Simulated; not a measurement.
# GeCu2S4Cd, PBEsol with spin-orbit coupling: a self-consistent calculation at fixed positions

Program: an electronic-structure code (development build), plane waves with its own PAW datasets. The cell is a known structure type with other elements put in, at an estimated volume. It was generated, and needn't be a real material.

## Input

Lengths are in Å, energies in eV and positions fractional. Keys for the starting density, mixing and convergence are left out.

```yaml
crystal:
  lattice:
    - [0.0, 5.45754579, 0.0]
    - [5.45754579, 0.0, 0.0]
    - [2.72877289, 2.72877289, -5.24719814]
  atoms:
    - { symbol: Ge, position: [0.5, 0.5, 0.0] }
    - { symbol: Cu, position: [0.25, 0.75, 0.5], spin: 1, spin_axis: [0.41894, 0.41894, -0.80559] }
    - { symbol: Cu, position: [0.75, 0.25, 0.5], spin: 1, spin_axis: [0.41894, 0.41894, -0.80559] }
    - { symbol: S, position: [0.4042, 0.4042, 0.7326] }
    - { symbol: S, position: [0.5958, 0.1368, 0.2674] }
    - { symbol: S, position: [0.8632, 0.8632, 0.7326] }
    - { symbol: S, position: [0.1368, 0.5958, 0.2674] }
    - { symbol: Cd, position: [0.0, 0.0, 0.0] }
kpoints:
  mp_grid: { grid: [4, 4, 4], shift: [0.0, 0.0, 0.5] }
magnetization:
  noncollinear: true
  spin_orbit: true
scf:
  occupations: { method: fermi_dirac }
hamiltonian:
  pseudopotentials: { kind: paw_fr }
  xc: pbesol
basis:
  ecutwfc: 420
```

## Result

- Free energy: -29161.6395 eV per cell, -3645.2049 eV per atom (its zero depends on the PAW datasets)
- Energy extrapolated to zero smearing: -29161.6386 eV per cell
- Valence electrons: 96
- k-points at the start of the run: 32
- Spin: spinor wavefunctions, with every site's spin moment under 0.01 μB

Electrons near each atom are the smooth valence density's integral over a sphere (radii in Å: Ge 1.40, Cu 1.40, S 1.32, Cd 1.40). The spheres may overlap, only waves up to 11 Å⁻¹ are summed, and the values aren't ionic charges.

| Atom | Electrons |
|---|---|
| Ge 1 | 13.32 |
| Cu 2 | 18.86 |
| Cu 3 | 18.86 |
| S 4 | 5.45 |
| S 5 | 5.45 |
| S 6 | 5.45 |
| S 7 | 5.45 |
| Cd 8 | 18.86 |

Long-wave Fourier components of the smooth valence density, as the integral over the cell of the density times exp(-iG·r), in electrons:

| h k l | d, Å | Re | Im |
|---|---|---|---|
| 0 0 1 | 5.247 | -7.23 | 0.00 |
| 0 1 0 | 4.842 | 3.60 | 0.00 |
| 1 0 0 | 4.842 | 3.60 | 0.00 |
| 0 1 1 | 4.842 | 3.60 | 0.00 |
| 1 0 1 | 4.842 | 3.60 | 0.00 |
| 1 1 1 | 3.859 | -5.63 | 0.00 |
| 1 -1 0 | 3.859 | -5.63 | 0.00 |
| 1 1 0 | 3.109 | 53.0 | 10.8 |
| 1 -1 1 | 3.109 | 53.0 | 10.8 |
| 1 -1 -1 | 3.109 | 53.0 | -10.8 |
| 1 1 2 | 3.109 | 53.0 | -10.8 |
| 0 1 -1 | 2.945 | 4.92 | 0.00 |
| 1 0 -1 | 2.945 | 4.92 | 0.00 |
| 0 1 2 | 2.945 | 4.92 | 0.00 |

This state isn't known to be the ground state.
